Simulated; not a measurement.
# N2Tb2, a composed functional: a self-consistent calculation at fixed positions

Program: an electronic-structure code (development build), plane waves with its own PAW datasets. The cell is a known structure type with other elements put in, at an estimated volume. It was generated, and needn't be a real material.

## Input

Lengths are in Å, energies in eV and positions fractional. Keys for the starting density, mixing and convergence are left out.

```yaml
crystal:
  lattice:
    - [0.0, 2.479633, 2.479633]
    - [2.479633, 0.0, 2.479633]
    - [4.959266, 4.959266, 0.0]
  atoms:
    - { symbol: "N", position: [0.5, 0.5, 0.25], spin: 0.0 }
    - { symbol: "N", position: [0.5, 0.5, 0.75], spin: 0.0 }
    - { symbol: Tb, position: [0.0, 0.0, 0.0], spin: 6.0 }
    - { symbol: Tb, position: [0.0, 0.0, 0.5], spin: 6.0 }
kpoints:
  mp_grid: { grid: [6, 6, 3], shift: [0.0, 0.0, 0.0] }
magnetization:
  spin_polarized: true
scf:
  occupations: { method: fermi_dirac, width: 0.0956 }
hamiltonian:
  pseudopotentials: { kind: paw }
  xc: { exchange: r2scan, correlation: pbesol }
basis:
  ecutwfc: 500
```

## Result

- Free energy: -20715.5816 eV per cell, -5178.8954 eV per atom (its zero depends on the PAW datasets)
- Energy extrapolated to zero smearing: -20715.5618 eV per cell
- Valence electrons: 48
- k-points at the start of the run: 56 (the crystal's symmetry wasn't imposed)
- Spin: collinear
- Total spin moment of the cell: about 12.2 μB

Electrons near each atom are the smooth valence density's integral over a sphere (radii in Å: N 1.02, Tb 1.40). The spheres may overlap, only waves up to 11 Å⁻¹ are summed, and the values aren't ionic charges. The spin moments are the program's own, from other spheres that don't overlap.

| Atom | Electrons | Spin moment, μB |
|---|---|---|
| N 1 | 4.88 | -0.06 |
| N 2 | 4.88 | -0.06 |
| Tb 3 | 16.79 | 6.01 |
| Tb 4 | 16.79 | 6.01 |

Long-wave Fourier components of the smooth valence density, as its integral over the cell times exp(-iG·r), in electrons:

| h k l | d, Å | Re | Im |
|---|---|---|---|
| 0 0 2 | 2.863 | 15.4 | 0.00 |
| 0 1 0 | 2.863 | 15.4 | 0.00 |
| 1 0 0 | 2.863 | 15.4 | 0.00 |
| 1 1 2 | 2.863 | 15.4 | 0.00 |
| 0 1 2 | 2.480 | 25.4 | 0.00 |
| 1 0 2 | 2.480 | 25.4 | 0.00 |
| 1 1 0 | 2.480 | 25.4 | 0.00 |
| 1 2 2 | 1.753 | 15.4 | 0.00 |
| 2 1 2 | 1.753 | 15.4 | 0.00 |
| 0 1 -2 | 1.753 | 15.4 | 0.00 |
| 1 0 -2 | 1.753 | 15.4 | 0.00 |
| 1 1 4 | 1.753 | 15.4 | 0.00 |
| 1 -1 0 | 1.753 | 15.4 | 0.00 |
| 0 1 4 | 1.495 | 7.27 | 0.00 |

This state isn't known to be the ground state. An open f shell has many self-consistent states, and a run often ends in a higher one.
